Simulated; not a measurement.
# Ti2Cl4, PBE +U: a self-consistent calculation at fixed positions

Program: an electronic-structure code (development build), plane waves with its own PAW datasets. The cell is a known structure type with other elements put in, at an estimated volume. It was generated, and needn't be a real material.

## Input

Lengths are in Å, energies in eV and positions fractional. Keys for the starting density, mixing and convergence are left out.

```yaml
crystal:
  lattice:
    - [1.834342, 3.177173, 5.941231]
    - [-1.834342, 3.177173, 0.0]
    - [1.834342, 3.177173, -5.941231]
  atoms:
    - { symbol: Ti, position: [0.0, 0.0, 0.0], spin: 1.0 }
    - { symbol: Ti, position: [0.5, 0.0, 0.5], spin: -1.0 }
    - { symbol: Cl, position: [0.29165, 0.3334, 0.04165] }
    - { symbol: Cl, position: [0.79165, 0.3334, 0.54165] }
    - { symbol: Cl, position: [0.20835, 0.6666, 0.45835] }
    - { symbol: Cl, position: [0.70835, 0.6666, 0.95835] }
kpoints:
  mp_grid: { grid: [3, 6, 3], shift: [0.0, 0.5, 0.0] }
magnetization:
  spin_polarized: true
scf:
  occupations: { method: fermi_dirac }
hamiltonian:
  pseudopotentials: { kind: paw }
  xc: pbe
  hubbard:
    projectors: all-electron-ortho-atomic
    sites: [{ species: Ti, l: d, u_eff: 1.22 }]
    double_counting: amf
basis:
  ecutwfc: 420
```

## Result

- Free energy: -9326.4691 eV per cell, -1554.4115 eV per atom (its zero depends on the PAW datasets)
- Energy extrapolated to zero smearing: -9326.4669 eV per cell
- Valence electrons: 52
- k-points at the start of the run: 27
- Spin: collinear
- Total spin moment of the cell: about 0.0 μB

Electrons near each atom are the smooth valence density's integral over a sphere (radii in Å: Ti 1.40, Cl 1.28). The spheres may overlap, only waves up to 11 Å⁻¹ are summed, and the values aren't ionic charges. The spin moments are the program's own, from other spheres that don't overlap.

| Atom | Electrons | Spin moment, μB |
|---|---|---|
| Ti 1 | 10.70 | 1.43 |
| Ti 2 | 10.70 | -1.43 |
| Cl 3 | 6.25 | 0.01 |
| Cl 4 | 6.25 | -0.01 |
| Cl 5 | 6.25 | -0.01 |
| Cl 6 | 6.25 | 0.01 |

Long-wave Fourier components of the smooth valence density, as its integral over the cell times exp(-iG·r), in electrons:

| h k l | d, Å | Re | Im |
|---|---|---|---|
| 1 0 -1 | 5.941 | 20.4 | 0.00 |
| 0 1 0 | 3.177 | 7.59 | 0.00 |
| 1 0 1 | 3.177 | 7.57 | 0.00 |
| 1 1 1 | 3.177 | 7.60 | 0.00 |
| 2 0 -2 | 2.971 | 0.87 | 0.00 |
| 0 0 2 | 2.802 | 24.6 | 0.00 |
| 1 1 -1 | 2.802 | 2.90 | 0.00 |
| 1 -1 -1 | 2.802 | 24.8 | 0.00 |
| 2 0 0 | 2.802 | 2.89 | 0.00 |
| 0 1 2 | 2.802 | 2.90 | 0.00 |
| 2 1 0 | 2.802 | 24.8 | 0.00 |
| 1 0 -3 | 2.170 | 14.6 | 0.00 |
| 2 1 -2 | 2.170 | 14.5 | 0.00 |
| 2 -1 -2 | 2.170 | 14.8 | 0.00 |

This state isn't known to be the ground state.
